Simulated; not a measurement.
# BeAu, r2SCAN: a self-consistent calculation at fixed positions

Program: an electronic-structure code (development build), plane waves with its own PAW datasets. The cell is a known structure type with other elements put in, then strained and with its atoms displaced. It was generated, and needn't be a real material.

## Input

Lengths are in Å, energies in eV and positions fractional. Keys for the starting density, mixing and convergence are left out.

```yaml
crystal:
  lattice:
    - [2.894091, 0.046017, -0.034355]
    - [0.046017, 2.923155, 0.024419]
    - [-0.034355, 0.024419, 2.83634]
  atoms:
    - { symbol: Be, position: [0.968979, 0.995334, 0.005174] }
    - { symbol: Au, position: [0.490284, 0.499287, 0.508759] }
kpoints:
  mp_grid: { grid: [6, 6, 6], shift: [0.5, 0.5, 0.5] }
magnetization:
  spin_polarized: false
scf:
  occupations: { method: fermi_dirac, width: 0.0107 }
  lower_state_search: "off"
hamiltonian:
  pseudopotentials: { kind: paw }
  xc: r2scan
basis:
  ecutwfc: 500
```

## Result

- Free energy: -13256.9837 eV per cell, -6628.4918 eV per atom (its zero depends on the PAW datasets)
- Energy extrapolated to zero smearing: -13256.9836 eV per cell
- Valence electrons: 21
- k-points at the start of the run: 108
- Spin: not polarised

Electrons near each atom are the smooth valence density's integral over a sphere (radii in Å: Be 1.31, Au 1.40). The spheres may overlap, only waves up to 11 Å⁻¹ are summed, and the values aren't ionic charges.

| Atom | Electrons |
|---|---|
| Be 1 | 2.13 |
| Au 2 | 18.18 |

Long-wave Fourier components of the smooth valence density, as its integral over the cell times exp(-iG·r), in electrons:

| h k l | d, Å | Re | Im |
|---|---|---|---|
| 0 1 0 | 2.922 | -10.9 | -0.03 |
| 1 0 0 | 2.892 | -10.8 | -0.58 |
| 0 0 1 | 2.835 | -10.7 | 0.60 |
| 1 1 0 | 2.089 | 7.57 | 0.51 |
| 0 1 1 | 2.053 | 7.35 | -0.37 |
| 1 0 -1 | 2.050 | 7.29 | 0.86 |
| 1 -1 0 | 2.023 | 7.15 | 0.41 |
| 0 1 -1 | 2.017 | 7.12 | 0.42 |
| 1 0 1 | 2.001 | 7.03 | 0.05 |
| 1 1 -1 | 1.686 | -5.06 | -0.62 |
| 1 1 1 | 1.678 | -5.05 | -0.06 |
| 1 -1 -1 | 1.670 | -4.97 | -0.56 |
| 1 -1 1 | 1.625 | -4.71 | -0.02 |
| 0 2 0 | 1.461 | 3.43 | 0.03 |

This state isn't known to be the ground state.
